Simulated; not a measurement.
# PdHgBr6Cs2, PBE: a self-consistent calculation at fixed positions

Program: an electronic-structure code (development build), plane waves with its own PAW datasets. The cell is a known structure type with other elements put in, at an estimated volume. It was generated, and needn't be a real material.

## Input

Lengths are in Å, energies in eV and positions fractional. Keys for the starting density, mixing and convergence are left out.

```yaml
crystal:
  lattice:
    - [0.0, 7.653839, 0.0]
    - [7.653839, 0.0, 0.0]
    - [3.82692, 3.82692, -5.59929]
  atoms:
    - { symbol: Pd, position: [0.0, 0.0, 0.0] }
    - { symbol: Hg, position: [0.5, 0.5, 0.0] }
    - { symbol: Br, position: [0.288, 0.288, 0.424] }
    - { symbol: Br, position: [0.712, 0.712, 0.576] }
    - { symbol: Cs, position: [0.75, 0.25, 0.5] }
    - { symbol: Cs, position: [0.25, 0.75, 0.5] }
    - { symbol: Br, position: [0.218, 0.218, 0.0] }
    - { symbol: Br, position: [0.218, 0.782, 0.0] }
    - { symbol: Br, position: [0.782, 0.782, 0.0] }
    - { symbol: Br, position: [0.782, 0.218, 0.0] }
kpoints:
  mp_grid: { grid: [3, 3, 3], shift: [0.0, 0.0, 0.5] }
magnetization:
  spin_polarized: false
scf:
  occupations: { method: methfessel_paxton, width: 0.0246 }
  lower_state_search: "off"
hamiltonian:
  pseudopotentials: { kind: paw }
  xc: pbe
basis:
  ecutwfc: 420
```

## Result

- Free energy: -48836.3560 eV per cell, -4883.6356 eV per atom (its zero depends on the PAW datasets)
- Energy extrapolated to zero smearing: -48836.3560 eV per cell
- Valence electrons: 98
- k-points at the start of the run: 6
- Spin: not polarised

Electrons near each atom are the smooth valence density's integral over a sphere (radii in Å: Pd 1.40, Hg 1.40, Br 1.40, Cs 1.40). The spheres may overlap, only waves up to 11 Å⁻¹ are summed, and the values aren't ionic charges.

| Atom | Electrons |
|---|---|
| Pd 1 | 17.56 |
| Hg 2 | 18.69 |
| Br 3 | 6.16 |
| Br 4 | 6.16 |
| Cs 5 | 6.68 |
| Cs 6 | 6.68 |
| Br 7 | 6.18 |
| Br 8 | 6.18 |
| Br 9 | 6.18 |
| Br 10 | 6.18 |

Long-wave Fourier components of the smooth valence density, as its integral over the cell times exp(-iG·r), in electrons:

| h k l | d, Å | Re | Im |
|---|---|---|---|
| 0 1 0 | 6.319 | 0.36 | 0.00 |
| 1 0 0 | 6.319 | 0.36 | 0.00 |
| 0 1 1 | 6.319 | 0.36 | 0.00 |
| 1 0 1 | 6.319 | 0.36 | 0.00 |
| 0 0 1 | 5.599 | 32.5 | 0.00 |
| 1 1 1 | 5.412 | 31.7 | 0.00 |
| 1 -1 0 | 5.412 | 31.7 | 0.00 |
| 1 1 0 | 3.891 | 30.6 | 0.00 |
| 1 -1 1 | 3.891 | 30.6 | 0.00 |
| 1 1 2 | 3.891 | 30.6 | 0.00 |
| 1 -1 -1 | 3.891 | 30.6 | 0.00 |
| 0 2 1 | 3.827 | 30.0 | 0.00 |
| 2 0 1 | 3.827 | 30.0 | 0.00 |
| 0 1 -1 | 3.355 | 6.33 | 0.00 |

This state isn't known to be the ground state.
